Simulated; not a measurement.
# Te2Ge2, r2SCAN: a self-consistent calculation at fixed positions

Program: an electronic-structure code (development build), plane waves with its own PAW datasets. The cell is strained, with displaced atoms. It was generated, and needn't be a real material.

## Input

Lengths are in Å, energies in eV and positions fractional. Keys for the starting density, mixing and convergence are left out.

```yaml
crystal:
  lattice:
    - [-3.032169, 0.035946, 3.031266]
    - [3.007052, 0.052987, 3.006149]
    - [0.017041, 5.990932, 0.088933]
  atoms:
    - { symbol: Te, position: [0.987193, 0.991285, 0.50419] }
    - { symbol: Te, position: [0.503479, 0.520411, 0.029778] }
    - { symbol: Ge, position: [0.996779, 0.999226, 0.961342] }
    - { symbol: Ge, position: [0.524374, 0.494212, 0.480684] }
kpoints:
  mp_grid: { grid: [4, 4, 3], shift: [0.5, 0.5, 0.0] }
magnetization:
  spin_polarized: false
scf:
  occupations: { method: fermi_dirac }
  lower_state_search: "off"
hamiltonian:
  pseudopotentials: { kind: paw }
  xc: r2scan
basis:
  ecutwfc: 500
```

## Result

- Free energy: -22595.4909 eV per cell, -5648.8727 eV per atom (its zero depends on the PAW datasets)
- Energy extrapolated to zero smearing: -22595.4900 eV per cell
- Valence electrons: 60
- k-points at the start of the run: 24
- Spin: not polarised

Electrons near each atom are the smooth valence density's integral over a sphere (radii in Å: Te 1.40, Ge 1.40). The spheres may overlap, only waves up to 11 Å⁻¹ are summed, and the values aren't ionic charges.

| Atom | Electrons |
|---|---|
| Te 1 | 14.10 |
| Te 2 | 14.10 |
| Ge 3 | 12.60 |
| Ge 4 | 12.64 |

Long-wave Fourier components of the smooth valence density, as the integral over the cell of the density times exp(-iG·r), in electrons:

| h k l | d, Å | Re | Im |
|---|---|---|---|
| 0 0 1 | 5.989 | -0.50 | -0.70 |
| 1 0 0 | 4.287 | 0.08 | 3.16 |
| 0 1 0 | 4.251 | 0.08 | 1.81 |
| 1 0 1 | 3.514 | -0.54 | 4.00 |
| 0 1 1 | 3.508 | -0.33 | 7.14 |
| 1 0 -1 | 3.458 | -0.77 | -7.89 |
| 0 1 -1 | 3.426 | -0.56 | -4.74 |
| 1 -1 0 | 3.019 | 37.9 | -0.41 |
| 1 1 0 | 3.018 | 37.9 | -1.02 |
| 0 0 2 | 2.994 | 35.9 | 2.77 |
| 1 1 1 | 2.728 | -0.78 | -1.42 |
| 1 -1 -1 | 2.703 | -0.16 | 2.73 |
| 1 -1 1 | 2.690 | -0.32 | 2.23 |
| 1 1 -1 | 2.663 | 0.15 | -0.88 |

This state isn't known to be the ground state.
